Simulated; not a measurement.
# Si2LuRu2, r2SCAN: a self-consistent calculation at fixed positions

Program: an electronic-structure code (development build), plane waves with its own PAW datasets. The cell is a known structure type with other elements put in, at an estimated volume. It was generated, and needn't be a real material.

## Input

Lengths are in Å, energies in eV and positions fractional. Keys for the starting density, mixing and convergence are left out.

```yaml
crystal:
  lattice:
    - [0.0, 4.058409, 0.0]
    - [4.058409, 0.0, 0.0]
    - [2.029205, 2.029205, -4.980545]
  atoms:
    - { symbol: Si, position: [0.362, 0.362, 0.276] }
    - { symbol: Si, position: [0.638, 0.638, 0.724] }
    - { symbol: Lu, position: [0.0, 0.0, 0.0] }
    - { symbol: Ru, position: [0.75, 0.25, 0.5] }
    - { symbol: Ru, position: [0.25, 0.75, 0.5] }
kpoints:
  mp_grid: { grid: [5, 5, 4], shift: [0.0, 0.0, 0.5] }
magnetization:
  spin_polarized: false
scf:
  occupations: { method: fermi_dirac }
  lower_state_search: "off"
hamiltonian:
  pseudopotentials: { kind: paw }
  xc: r2scan
basis:
  ecutwfc: 500
```

## Result

- Free energy: -27807.6670 eV per cell, -5561.5334 eV per atom (its zero depends on the PAW datasets)
- Energy extrapolated to zero smearing: -27807.6302 eV per cell
- Valence electrons: 65
- k-points at the start of the run: 30
- Spin: not polarised

Electrons near each atom are the smooth valence density's integral over a sphere (radii in Å: Si 1.40, Lu 1.40, Ru 1.40). The spheres may overlap, only waves up to 11 Å⁻¹ are summed, and the values aren't ionic charges.

| Atom | Electrons |
|---|---|
| Si 1 | 4.14 |
| Si 2 | 4.14 |
| Lu 3 | 22.73 |
| Ru 4 | 15.67 |
| Ru 5 | 15.67 |

Long-wave Fourier components of the smooth valence density, as its integral over the cell times exp(-iG·r), in electrons:

| h k l | d, Å | Re | Im |
|---|---|---|---|
| 0 0 1 | 4.981 | -6.12 | 0.00 |
| 0 1 0 | 3.758 | 16.9 | 0.00 |
| 0 1 1 | 3.758 | 16.9 | 0.00 |
| 1 0 0 | 3.758 | 16.9 | 0.00 |
| 1 0 1 | 3.758 | 16.9 | 0.00 |
| 1 -1 0 | 2.870 | -0.02 | 0.00 |
| 0 1 2 | 2.570 | 16.6 | 0.00 |
| 0 1 -1 | 2.570 | 16.6 | 0.00 |
| 1 0 2 | 2.570 | 16.6 | 0.00 |
| 1 0 -1 | 2.570 | 16.6 | 0.00 |
| 0 0 2 | 2.490 | 29.8 | 0.00 |
| 1 1 2 | 2.486 | 30.8 | 0.00 |
| 1 1 0 | 2.486 | 30.8 | 0.00 |
| 1 -1 1 | 2.486 | 30.8 | 0.00 |

This state isn't known to be the ground state.
